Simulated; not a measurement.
# F5Mo2, r2SCAN with spin-orbit coupling: a self-consistent calculation at fixed positions

Program: an electronic-structure code (development build), plane waves with its own PAW datasets. The cell is a crystal's, with a point defect. It was generated, and needn't be a real material.

## Input

Lengths are in Å, energies in eV and positions fractional. Keys for the starting density, mixing and convergence are left out.

```yaml
crystal:
  lattice:
    - [2.338461, -4.688722, 0.176212]
    - [2.263281, -1.591536, -4.381076]
    - [5.625469, 0.046412, 0.13058]
  atoms:
    - { symbol: F, position: [0.378923, 0.747165, 0.742574] }
    - { symbol: F, position: [0.112126, 0.39648, 0.74917] }
    - { symbol: F, position: [0.738047, 0.105894, 0.7598] }
    - { symbol: F, position: [0.617114, 0.257995, 0.241276] }
    - { symbol: F, position: [0.864399, 0.610209, 0.292889] }
    - { symbol: Mo, position: [0.986679, 0.020328, 0.99685], spin: 2, spin_axis: [0.44606, -0.89437, 0.03361] }
    - { symbol: Mo, position: [0.513186, 0.469698, 0.527306], spin: 2, spin_axis: [0.44606, -0.89437, 0.03361] }
kpoints:
  mp_grid: { grid: [4, 4, 4], shift: [0.5, 0.5, 0.0] }
magnetization:
  noncollinear: true
  spin_orbit: true
scf:
  occupations: { method: fermi_dirac }
hamiltonian:
  pseudopotentials: { kind: paw_fr }
  xc: r2scan
basis:
  ecutwfc: 500
```

## Result

- Free energy: -13972.1024 eV per cell, -1996.0146 eV per atom (its zero depends on the PAW datasets)
- Energy extrapolated to zero smearing: -13972.0996 eV per cell
- Valence electrons: 63
- k-points at the start of the run: 64
- Spin: spinor wavefunctions
- Total spin moment of the cell: about (3.1, -6.2, 0.2) μB

Electrons near each atom are the smooth valence density's integral over a sphere (radii in Å: F 0.96, Mo 1.40). The spheres may overlap, only waves up to 11 Å⁻¹ are summed, and the values aren't ionic charges. The spin moments are the program's own, under a smooth weight round each atom that overlaps its neighbours', so an atom can show some of a neighbour's spin and they needn't add up to the total.

| Atom | Electrons | Spin moment (x, y, z), μB |
|---|---|---|
| F 1 | 6.78 | 0.15, -0.30, 0.01 |
| F 2 | 6.78 | 0.15, -0.31, 0.01 |
| F 3 | 6.79 | 0.19, -0.38, 0.01 |
| F 4 | 6.78 | 0.16, -0.32, 0.01 |
| F 5 | 6.76 | 0.14, -0.28, 0.01 |
| Mo 6 | 12.42 | 1.08, -2.17, 0.08 |
| Mo 7 | 12.80 | 0.97, -1.96, 0.07 |

Long-wave Fourier components of the smooth valence density, as its integral over the cell times exp(-iG·r), in electrons:

| h k l | d, Å | Re | Im |
|---|---|---|---|
| 0 0 1 | 4.862 | -1.12 | 8.63 |
| 0 1 0 | 4.473 | -5.24 | -6.88 |
| 1 0 0 | 4.467 | -0.73 | 8.51 |
| 1 1 1 | 4.204 | 4.33 | 4.50 |
| 1 0 1 | 3.968 | 28.0 | -1.48 |
| 0 1 1 | 3.860 | 19.2 | 1.93 |
| 1 1 0 | 3.824 | 18.3 | 4.92 |
| 0 1 -1 | 2.918 | 16.6 | -4.23 |
| 1 0 -1 | 2.871 | 4.33 | 0.39 |
| 1 1 2 | 2.780 | 13.3 | -8.62 |
| 1 -1 0 | 2.754 | 2.06 | 3.10 |
| 2 1 1 | 2.614 | 3.04 | -4.84 |
| 1 2 1 | 2.585 | -1.96 | 5.07 |
| 1 0 2 | 2.488 | -1.04 | 0.90 |

This state isn't known to be the ground state.
